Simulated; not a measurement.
# Si4Hf2, PBE: a self-consistent calculation at fixed positions

Program: an electronic-structure code (development build), plane waves with its own PAW datasets. The cell is strained, with displaced atoms. It was generated, and needn't be a real material.

## Input

Lengths are in Å, energies in eV and positions fractional. Keys for the starting density, mixing and convergence are left out.

```yaml
crystal:
  lattice:
    - [3.71626, 0.057014, 0.031955]
    - [1.745018, -7.244988, -0.065976]
    - [-0.031686, -0.04096, -3.805558]
  atoms:
    - { symbol: Si, position: [0.468615, 0.129584, 0.765079] }
    - { symbol: Si, position: [0.512953, 0.87296, 0.257994] }
    - { symbol: Hf, position: [0.03779, 0.810265, 0.698585] }
    - { symbol: Hf, position: [0.892396, 0.213746, 0.254539] }
    - { symbol: Si, position: [0.745259, 0.503693, 0.760503] }
    - { symbol: Si, position: [0.256912, 0.494501, 0.261893] }
kpoints:
  mp_grid: { grid: [5, 3, 5], shift: [0.5, 0.0, 0.5] }
magnetization:
  spin_polarized: false
scf:
  occupations: { method: fermi_dirac }
  lower_state_search: "off"
hamiltonian:
  pseudopotentials: { kind: paw }
  xc: pbe
basis:
  ecutwfc: 420
```

## Result

- Free energy: -33988.4095 eV per cell, -5664.7349 eV per atom (its zero depends on the PAW datasets)
- Energy extrapolated to zero smearing: -33988.3769 eV per cell
- Valence electrons: 68
- k-points at the start of the run: 38
- Spin: not polarised

Electrons near each atom are the smooth valence density's integral over a sphere (radii in Å: Si 1.40, Hf 1.40). The spheres may overlap, only waves up to 11 Å⁻¹ are summed, and the values aren't ionic charges.

| Atom | Electrons |
|---|---|
| Si 1 | 3.50 |
| Si 2 | 3.52 |
| Hf 3 | 24.15 |
| Hf 4 | 24.14 |
| Si 5 | 3.35 |
| Si 6 | 3.35 |

Long-wave Fourier components of the smooth valence density, as its integral over the cell times exp(-iG·r), in electrons:

| h k l | d, Å | Re | Im |
|---|---|---|---|
| 0 1 0 | 7.270 | 12.3 | -1.15 |
| 0 0 1 | 3.804 | -6.88 | -1.04 |
| 0 2 0 | 3.635 | -28.5 | 4.88 |
| 1 0 0 | 3.626 | 30.6 | 7.45 |
| 1 1 0 | 3.573 | 23.7 | 3.70 |
| 0 1 1 | 3.401 | -35.1 | -2.89 |
| 0 1 -1 | 3.341 | 30.2 | -7.48 |
| 1 -1 0 | 2.993 | -6.19 | -1.64 |
| 1 2 0 | 2.906 | -16.6 | -1.13 |
| 0 2 1 | 2.657 | -11.7 | -0.11 |
| 1 0 -1 | 2.653 | -17.6 | -1.27 |
| 1 1 -1 | 2.618 | 18.1 | -0.03 |
| 0 2 -1 | 2.600 | 19.6 | -6.59 |
| 1 0 1 | 2.597 | 6.94 | 3.20 |

This state isn't known to be the ground state.
